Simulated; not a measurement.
# YAg2, PBE0: a self-consistent calculation at fixed positions

Program: an electronic-structure code (development build), plane waves with its own PAW datasets. The cell is a known structure type with other elements put in, at an estimated volume. It was generated, and needn't be a real material.

## Input

Lengths are in Å, energies in eV and positions fractional. Keys for the starting density, mixing and convergence are left out.

```yaml
crystal:
  lattice:
    - [2.28455, 3.956956, 0.0]
    - [-2.28455, 3.956956, 0.0]
    - [0.0, 0.0, 3.607185]
  atoms:
    - { symbol: "Y", position: [0.0, 0.0, 0.0] }
    - { symbol: Ag, position: [0.3333, 0.3334, 0.5] }
    - { symbol: Ag, position: [0.6666, 0.6667, 0.5] }
kpoints:
  mp_grid: { grid: [3, 3, 4], shift: [0, 0, 0] }
magnetization:
  spin_polarized: false
scf:
  occupations: { method: methfessel_paxton, width: 0.2655 }
hamiltonian:
  pseudopotentials: { kind: paw }
  xc: pbe0
basis:
  ecutwfc: 420
```

## Result

The hybrid ran on the mesh above. Its free energy and density were then corrected to a 5×5×5 mesh, by adding the change that a PBE run showed between the two meshes.

- Free energy: -19037.8832 eV per cell, -6345.9611 eV per atom (its zero depends on the PAW datasets)
- Valence electrons: 49
- k-points at the start of the run: 12
- Spin: not polarised

Electrons near each atom are the smooth valence density's integral over a sphere (radii in Å: Y 1.40, Ag 1.40). The spheres may overlap, only waves up to 11 Å⁻¹ are summed, and the values aren't ionic charges.

| Atom | Electrons |
|---|---|
| Y 1 | 8.72 |
| Ag 2 | 18.26 |
| Ag 3 | 18.26 |

Long-wave Fourier components of the smooth valence density, as the integral over the cell of the density times exp(-iG·r), in electrons:

| h k l | d, Å | Re | Im |
|---|---|---|---|
| 0 1 0 | 3.957 | -8.12 | 0.00 |
| 1 0 0 | 3.957 | -8.12 | 0.00 |
| 1 1 0 | 3.957 | -8.11 | 0.00 |
| 0 0 1 | 3.607 | -22.2 | 0.00 |
| 0 1 1 | 2.666 | 15.9 | 0.00 |
| 0 1 -1 | 2.666 | 15.9 | 0.00 |
| 1 0 1 | 2.666 | 15.9 | 0.00 |
| 1 0 -1 | 2.666 | 15.9 | 0.00 |
| 1 1 1 | 2.666 | 15.9 | 0.00 |
| 1 1 -1 | 2.666 | 15.9 | 0.00 |
| 1 -1 0 | 2.285 | 23.3 | 0.01 |
| 1 2 0 | 2.284 | 23.3 | -0.01 |
| 2 1 0 | 2.284 | 23.3 | 0.01 |
| 0 2 0 | 1.978 | -5.43 | 0.01 |

This state isn't known to be the ground state.
